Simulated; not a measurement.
# NiTb, PBE: a self-consistent calculation at fixed positions

Program: an electronic-structure code (development build), plane waves with its own PAW datasets. The cell is a known structure type with other elements put in, at an estimated volume. It was generated, and needn't be a real material.

## Input

Lengths are in Å, energies in eV and positions fractional. Keys for the starting density, mixing and convergence are left out.

```yaml
crystal:
  lattice:
    - [3.42066928, 0.0, 0.0]
    - [0.0, 3.42066928, 0.0]
    - [0.0, 0.0, 3.42066928]
  atoms:
    - { symbol: Ni, position: [0.5, 0.5, 0.5] }
    - { symbol: Tb, position: [0.0, 0.0, 0.0] }
kpoints:
  mp_grid: { grid: [5, 5, 5], shift: [0.5, 0.5, 0.5] }
magnetization:
  spin_polarized: true
scf:
  occupations: { method: fermi_dirac, width: 0.0644 }
hamiltonian:
  pseudopotentials: { kind: paw }
  xc: pbe
basis:
  ecutwfc: 420
```

## Result

- Free energy: -15784.1701 eV per cell, -7892.0850 eV per atom (its zero depends on the PAW datasets)
- Energy extrapolated to zero smearing: -15784.1444 eV per cell
- Valence electrons: 37
- k-points at the start of the run: 63 (the crystal's symmetry wasn't imposed)
- Spin: collinear
- Total spin moment of the cell: about 6.0 μB

Electrons near each atom are the smooth valence density's integral over a sphere (radii in Å: Ni 1.38, Tb 1.40). The spheres may overlap, only waves up to 11 Å⁻¹ are summed, and the values aren't ionic charges. The spin moments are the program's own, from other spheres that don't overlap.

| Atom | Electrons | Spin moment, μB |
|---|---|---|
| Ni 1 | 17.46 | 0.04 |
| Tb 2 | 16.73 | 5.88 |

Long-wave Fourier components of the smooth valence density, as the integral over the cell of the density times exp(-iG·r), in electrons:

| h k l | d, Å | Re | Im |
|---|---|---|---|
| 0 0 1 | 3.421 | -1.83 | 0.00 |
| 0 1 0 | 3.421 | -1.83 | 0.00 |
| 1 0 0 | 3.421 | -1.83 | 0.00 |
| 0 1 1 | 2.419 | 21.5 | 0.00 |
| 0 1 -1 | 2.419 | 21.5 | 0.00 |
| 1 0 1 | 2.419 | 21.5 | 0.00 |
| 1 0 -1 | 2.419 | 21.5 | 0.00 |
| 1 1 0 | 2.419 | 21.5 | 0.00 |
| 1 -1 0 | 2.419 | 21.5 | 0.00 |
| 1 1 1 | 1.975 | -2.77 | 0.00 |
| 1 1 -1 | 1.975 | -2.75 | 0.00 |
| 1 -1 1 | 1.975 | -2.77 | 0.00 |
| 1 -1 -1 | 1.975 | -2.77 | 0.00 |
| 0 0 2 | 1.710 | 15.0 | 0.00 |

This state isn't known to be the ground state. An open f shell has many self-consistent states, and a run often ends in a higher one.
